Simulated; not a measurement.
# Ni4Ga4Er4, PBE: a self-consistent calculation at fixed positions

Program: an electronic-structure code (development build), plane waves with its own PAW datasets. The cell is a known structure type with other elements put in, then strained and with its atoms displaced. It was generated, and needn't be a real material.

## Input

Lengths are in Å, energies in eV and positions fractional. Keys for the starting density, mixing and convergence are left out.

```yaml
crystal:
  lattice:
    - [6.826311, 0.003647, 0.017327]
    - [0.002275, 4.267115, -0.030777]
    - [0.017344, -0.049384, 6.929671]
  atoms:
    - { symbol: Ni, position: [0.815425, 0.20711, 0.585662] }
    - { symbol: Ni, position: [0.687356, 0.714196, 0.120747] }
    - { symbol: Ni, position: [0.302077, 0.238537, 0.880085] }
    - { symbol: Ni, position: [0.19933, 0.787675, 0.395315] }
    - { symbol: Ga, position: [0.163362, 0.275824, 0.573475] }
    - { symbol: Ga, position: [0.316954, 0.708677, 0.084699] }
    - { symbol: Ga, position: [0.68209, 0.259688, 0.916048] }
    - { symbol: Ga, position: [0.839826, 0.757161, 0.430031] }
    - { symbol: Er, position: [0.001792, 0.213929, 0.167944] }
    - { symbol: Er, position: [0.492793, 0.803681, 0.684043] }
    - { symbol: Er, position: [0.526321, 0.264143, 0.324561] }
    - { symbol: Er, position: [0.968143, 0.745201, 0.860913] }
kpoints:
  mp_grid: { grid: [3, 4, 3], shift: [0.5, 0.0, 0.0] }
magnetization:
  spin_polarized: false
scf:
  occupations: { method: fermi_dirac }
  lower_state_search: "off"
hamiltonian:
  pseudopotentials: { kind: paw }
  xc: pbe
basis:
  ecutwfc: 420
```

## Result

- Free energy: -86840.5405 eV per cell, -7236.7117 eV per atom (its zero depends on the PAW datasets)
- Energy extrapolated to zero smearing: -86839.4786 eV per cell
- Valence electrons: 212
- k-points at the start of the run: 19
- Spin: not polarised

Electrons near each atom are the smooth valence density's integral over a sphere (radii in Å: Ni 1.38, Ga 1.40, Er 1.40). The spheres may overlap, only waves up to 11 Å⁻¹ are summed, and the values aren't ionic charges.

| Atom | Electrons |
|---|---|
| Ni 1 | 17.92 |
| Ni 2 | 17.85 |
| Ni 3 | 17.76 |
| Ni 4 | 17.79 |
| Ga 5 | 12.31 |
| Ga 6 | 12.32 |
| Ga 7 | 12.35 |
| Ga 8 | 12.46 |
| Er 9 | 20.21 |
| Er 10 | 20.13 |
| Er 11 | 20.16 |
| Er 12 | 20.21 |

Long-wave Fourier components of the smooth valence density, as the integral over the cell of the density times exp(-iG·r), in electrons:

| h k l | d, Å | Re | Im |
|---|---|---|---|
| 0 0 1 | 6.929 | 1.43 | -3.16 |
| 1 0 0 | 6.826 | 2.80 | 5.03 |
| 1 0 1 | 4.875 | 2.17 | -1.54 |
| 1 0 -1 | 4.851 | -2.27 | 2.19 |
| 0 1 0 | 4.267 | 8.49 | -0.93 |
| 0 1 -1 | 3.657 | -9.55 | -1.85 |
| 1 1 0 | 3.620 | 3.93 | -1.64 |
| 1 -1 0 | 3.616 | 3.07 | 0.03 |
| 0 1 1 | 3.610 | -9.41 | 9.47 |
| 0 0 2 | 3.465 | 2.91 | 4.07 |
| 2 0 0 | 3.413 | -4.14 | 2.76 |
| 1 -1 1 | 3.226 | 11.9 | -10.2 |
| 1 1 -1 | 3.221 | -8.63 | 15.4 |
| 1 1 1 | 3.196 | -14.2 | -17.9 |

This state isn't known to be the ground state. Spin polarisation was switched off, and a magnetic state may lie much lower.
